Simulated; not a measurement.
# SnNiCu2, a composed functional: a self-consistent calculation at fixed positions

Program: an electronic-structure code (development build), plane waves with its own PAW datasets. The cell is strained, with displaced atoms. It was generated, and needn't be a real material.

## Input

Lengths are in Å, energies in eV and positions fractional. Keys for the starting density, mixing and convergence are left out.

```yaml
crystal:
  lattice:
    - [-0.020503, 2.870796, 2.986552]
    - [2.842136, 0.008018, 2.958031]
    - [2.876094, 2.876233, -0.02594]
  atoms:
    - { symbol: Sn, position: [0.897728, 0.076204, 0.071327] }
    - { symbol: Ni, position: [0.444457, 0.535658, 0.567309], spin: 2.0 }
    - { symbol: Cu, position: [0.248184, 0.208109, 0.229673], spin: 1.0 }
    - { symbol: Cu, position: [0.729083, 0.794836, 0.726633], spin: 1.0 }
kpoints:
  mp_grid: { grid: [3, 3, 3], shift: [0, 0, 0] }
magnetization:
  spin_polarized: true
scf:
  occupations: { method: fermi_dirac, width: 0.0325 }
hamiltonian:
  pseudopotentials: { kind: paw }
  xc:
    exchange: pbe
    correlation: pbe
    exx: { coeff: 0.145, omega: 0.266 }
basis:
  ecutwfc: 420
```

## Result

The hybrid ran on the mesh above. Its free energy and density were then corrected to a 5×5×5 mesh, by adding the change that a PBE run showed between the two meshes.

- Free energy: -25111.9884 eV per cell, -6277.9971 eV per atom (its zero depends on the PAW datasets)
- Valence electrons: 70
- k-points at the start of the run: 14
- Spin: collinear
- Total spin moment of the cell: about 0.1 μB

Electrons near each atom are the smooth valence density's integral over a sphere (radii in Å: Sn 1.40, Ni 1.38, Cu 1.40). The spheres may overlap, only waves up to 11 Å⁻¹ are summed, and the values aren't ionic charges. The spin moments are the program's own, from other spheres that don't overlap.

| Atom | Electrons | Spin moment, μB |
|---|---|---|
| Sn 1 | 12.87 | 0.01 |
| Ni 2 | 17.97 | 0.23 |
| Cu 3 | 19.35 | 0.01 |
| Cu 4 | 19.21 | 0.01 |

Long-wave Fourier components of the smooth valence density, as the integral over the cell of the density times exp(-iG·r), in electrons:

| h k l | d, Å | Re | Im |
|---|---|---|---|
| 0 0 1 | 3.381 | -5.38 | 2.01 |
| 1 0 0 | 3.372 | -8.23 | 0.31 |
| 1 1 1 | 3.342 | -11.3 | 0.50 |
| 0 1 0 | 3.329 | 2.11 | -0.97 |
| 1 1 0 | 2.985 | -6.87 | 1.27 |
| 1 0 1 | 2.869 | -6.87 | -5.43 |
| 0 1 1 | 2.869 | -12.0 | -18.0 |
| 1 0 -1 | 2.088 | 33.8 | 10.9 |
| 2 1 1 | 2.070 | 38.1 | 8.63 |
| 0 1 -1 | 2.068 | 38.2 | -1.31 |
| 1 2 1 | 2.050 | 33.4 | -5.15 |
| 1 1 2 | 2.034 | 33.2 | -3.08 |
| 1 -1 0 | 2.024 | 32.8 | 12.3 |
| 1 1 -1 | 1.796 | 0.07 | -2.77 |

This state isn't known to be the ground state. The atoms' spin moments are those before the correction to the finer mesh.
